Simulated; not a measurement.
# SrGeO3, r2SCAN: a self-consistent calculation at fixed positions

Program: an electronic-structure code (development build), plane waves with its own PAW datasets. The cell matches entry 1551298 of the Crystallography Open Database, at 1.033 times its volume per atom.

## Input

Lengths are in Å, energies in eV and positions fractional. Keys for the starting density, mixing and convergence are left out.

```yaml
crystal:
  lattice:
    - [3.838264, 0.0, 0.0]
    - [0.0, 3.838264, 0.0]
    - [0.0, 0.0, 3.838264]
  atoms:
    - { symbol: Sr, position: [0.0, 0.0, 0.0] }
    - { symbol: Ge, position: [0.5, 0.5, 0.5] }
    - { symbol: O, position: [0.0, 0.5, 0.5] }
    - { symbol: O, position: [0.5, 0.0, 0.5] }
    - { symbol: O, position: [0.5, 0.5, 0.0] }
kpoints:
  mp_grid: { grid: [5, 5, 5], shift: [0.0, 0.0, 0.0] }
magnetization:
  spin_polarized: false
scf:
  occupations: { method: fermi_dirac, width: 0.033 }
  lower_state_search: "off"
hamiltonian:
  pseudopotentials: { kind: paw }
  xc: r2scan
basis:
  ecutwfc: 500
```

## Result

- Free energy: -9568.1374 eV per cell, -1913.6275 eV per atom (its zero depends on the PAW datasets)
- Energy extrapolated to zero smearing: -9568.1374 eV per cell
- Valence electrons: 42
- k-points at the start of the run: 10
- Spin: not polarised

Electrons near each atom are the smooth valence density's integral over a sphere (radii in Å: Sr 1.40, Ge 1.40, O 0.95). The spheres may overlap, only waves up to 11 Å⁻¹ are summed, and the values aren't ionic charges.

| Atom | Electrons |
|---|---|
| Sr 1 | 8.00 |
| Ge 2 | 14.19 |
| O 3 | 5.81 |
| O 4 | 5.81 |
| O 5 | 5.81 |

Long-wave Fourier components of the smooth valence density, as its integral over the cell times exp(-iG·r), in electrons:

| h k l | d, Å | Re | Im |
|---|---|---|---|
| 0 0 1 | 3.838 | -9.75 | 0.00 |
| 0 1 0 | 3.838 | -9.75 | 0.00 |
| 1 0 0 | 3.838 | -9.75 | 0.00 |
| 0 1 1 | 2.714 | 8.73 | 0.00 |
| 0 1 -1 | 2.714 | 8.73 | 0.00 |
| 1 0 1 | 2.714 | 8.73 | 0.00 |
| 1 0 -1 | 2.714 | 8.73 | 0.00 |
| 1 1 0 | 2.714 | 8.73 | 0.00 |
| 1 -1 0 | 2.714 | 8.73 | 0.00 |
| 1 1 1 | 2.216 | 5.51 | 0.00 |
| 1 1 -1 | 2.216 | 5.51 | 0.00 |
| 1 -1 1 | 2.216 | 5.51 | 0.00 |
| 1 -1 -1 | 2.216 | 5.51 | 0.00 |
| 0 0 2 | 1.919 | 17.8 | 0.00 |

This state isn't known to be the ground state.
